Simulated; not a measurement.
# PtI4, PBE: a self-consistent calculation at fixed positions

Program: an electronic-structure code (development build), plane waves with its own PAW datasets. The cell is a known structure type with other elements put in, at an estimated volume, with no exact symmetry. It was generated, and needn't be a real material.

## Input

Lengths are in Å, energies in eV and positions fractional. Keys for the starting density, mixing and convergence are left out.

```yaml
crystal:
  lattice:
    - [5.92290585, 0.0477761, 0.33164296]
    - [0.0477761, 5.96468217, 0.11630428]
    - [0.33164296, 0.11630428, 6.07435927]
  atoms:
    - { symbol: Pt, position: [0.002053, 0.004081, 0.995682] }
    - { symbol: I, position: [0.244943, 0.237863, 0.272423] }
    - { symbol: I, position: [0.761007, 0.719209, 0.253726] }
    - { symbol: I, position: [0.2668, 0.763901, 0.724771] }
    - { symbol: I, position: [0.765117, 0.239713, 0.755725] }
kpoints:
  mp_grid: { grid: [3, 3, 3], shift: [0.0, 0.0, 0.0] }
magnetization:
  spin_polarized: false
scf:
  occupations: { method: fermi_dirac, width: 0.1375 }
hamiltonian:
  pseudopotentials: { kind: paw }
  xc: pbe
basis:
  ecutwfc: 420
```

## Result

- Free energy: -42573.7791 eV per cell, -8514.7558 eV per atom (its zero depends on the PAW datasets)
- Energy extrapolated to zero smearing: -42573.5515 eV per cell
- Valence electrons: 86
- k-points at the start of the run: 14
- Spin: not polarised

Electrons near each atom are the smooth valence density's integral over a sphere (radii in Å: Pt 1.40, I 1.40). The spheres may overlap, only waves up to 11 Å⁻¹ are summed, and the values aren't ionic charges.

| Atom | Electrons |
|---|---|
| Pt 1 | 16.89 |
| I 2 | 14.96 |
| I 3 | 15.00 |
| I 4 | 14.99 |
| I 5 | 15.03 |

Long-wave Fourier components of the smooth valence density, as its integral over the cell times exp(-iG·r), in electrons:

| h k l | d, Å | Re | Im |
|---|---|---|---|
| 0 0 1 | 6.043 | 11.5 | 0.35 |
| 0 1 0 | 5.961 | 16.1 | -0.64 |
| 1 0 0 | 5.896 | 16.9 | -0.23 |
| 1 0 1 | 4.473 | 14.0 | 2.84 |
| 0 1 1 | 4.325 | 13.5 | 2.49 |
| 1 1 0 | 4.219 | 13.4 | -6.27 |
| 0 1 -1 | 4.167 | 13.1 | -5.07 |
| 1 -1 0 | 4.165 | 13.2 | -1.40 |
| 1 0 -1 | 4.006 | 13.4 | 4.64 |
| 1 1 1 | 3.644 | 13.0 | 46.3 |
| 1 -1 1 | 3.515 | 6.34 | -44.0 |
| 1 -1 -1 | 3.350 | 16.7 | 43.1 |
| 1 1 -1 | 3.300 | 12.3 | -43.1 |
| 0 0 2 | 3.022 | -28.7 | 1.49 |

This state isn't known to be the ground state.
